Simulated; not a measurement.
# Pd4Se8Na4, PBE: a self-consistent calculation at fixed positions

Program: an electronic-structure code (development build), plane waves with its own PAW datasets. The cell is a known structure type with other elements put in, then strained and with its atoms displaced. It was generated, and needn't be a real material.

## Input

Lengths are in Å, energies in eV and positions fractional. Keys for the starting density, mixing and convergence are left out.

```yaml
crystal:
  lattice:
    - [7.166472, 0.007148, -0.142238]
    - [0.008562, 8.443654, 0.085752]
    - [-1.942696, 0.064632, 6.41274]
  atoms:
    - { symbol: Pd, position: [0.220786, 0.63482, 0.013284] }
    - { symbol: Pd, position: [0.786279, 0.128753, 0.497891] }
    - { symbol: Pd, position: [0.78248, 0.368725, 0.991035] }
    - { symbol: Pd, position: [0.217393, 0.86536, 0.51343] }
    - { symbol: Se, position: [0.412179, 0.834804, 0.252814] }
    - { symbol: Se, position: [0.586358, 0.32691, 0.250233] }
    - { symbol: Se, position: [0.590182, 0.16784, 0.754991] }
    - { symbol: Se, position: [0.418544, 0.670877, 0.746255] }
    - { symbol: Na, position: [0.273419, 0.364117, 0.491096] }
    - { symbol: Na, position: [0.727335, 0.864871, 0.01033] }
    - { symbol: Na, position: [0.72497, 0.63899, 0.509993] }
    - { symbol: Na, position: [0.274305, 0.132358, 0.991487] }
    - { symbol: Se, position: [0.981407, 0.572971, 0.210137] }
    - { symbol: Se, position: [0.017606, 0.075964, 0.286817] }
    - { symbol: Se, position: [0.021498, 0.420956, 0.784972] }
    - { symbol: Se, position: [0.976292, 0.924353, 0.702652] }
kpoints:
  mp_grid: { grid: [3, 2, 3], shift: [0.5, 0.0, 0.5] }
magnetization:
  spin_polarized: false
scf:
  occupations: { method: fermi_dirac }
  lower_state_search: "off"
hamiltonian:
  pseudopotentials: { kind: paw }
  xc: pbe
basis:
  ecutwfc: 420
```

## Result

- Free energy: -77597.2636 eV per cell, -4849.8290 eV per atom (its zero depends on the PAW datasets)
- Energy extrapolated to zero smearing: -77597.0011 eV per cell
- Valence electrons: 236
- k-points at the start of the run: 10
- Spin: not polarised

Electrons near each atom are the smooth valence density's integral over a sphere (radii in Å: Pd 1.40, Se 1.40, Na 1.40). The spheres may overlap, only waves up to 11 Å⁻¹ are summed, and the values aren't ionic charges.

| Atom | Electrons |
|---|---|
| Pd 1 | 17.23 |
| Pd 2 | 17.35 |
| Pd 3 | 17.28 |
| Pd 4 | 17.32 |
| Se 5 | 14.97 |
| Se 6 | 14.96 |
| Se 7 | 14.97 |
| Se 8 | 14.99 |
| Na 9 | 8.26 |
| Na 10 | 8.25 |
| Na 11 | 8.26 |
| Na 12 | 8.25 |
| Se 13 | 14.97 |
| Se 14 | 14.96 |
| Se 15 | 14.92 |
| Se 16 | 15.05 |

Long-wave Fourier components of the smooth valence density, as its integral over the cell times exp(-iG·r), in electrons:

| h k l | d, Å | Re | Im |
|---|---|---|---|
| 0 1 0 | 8.442 | 1.42 | 0.11 |
| 1 0 0 | 6.817 | 16.4 | 0.71 |
| 0 0 1 | 6.372 | -0.99 | 0.52 |
| 1 0 -1 | 5.597 | 0.25 | 0.46 |
| 1 1 0 | 5.325 | 43.3 | -0.27 |
| 1 -1 0 | 5.283 | -43.1 | 1.75 |
| 0 1 1 | 5.137 | -32.3 | -0.86 |
| 0 1 -1 | 5.036 | -32.3 | -1.77 |
| 1 -1 -1 | 4.690 | -6.61 | -2.04 |
| 1 1 -1 | 4.640 | -7.56 | -0.89 |
| 0 2 0 | 4.221 | -6.58 | 0.54 |
| 1 0 1 | 4.070 | -2.49 | 0.07 |
| 1 1 1 | 3.692 | -33.9 | 0.10 |
| 1 -1 1 | 3.641 | -36.3 | -0.77 |

This state isn't known to be the ground state.
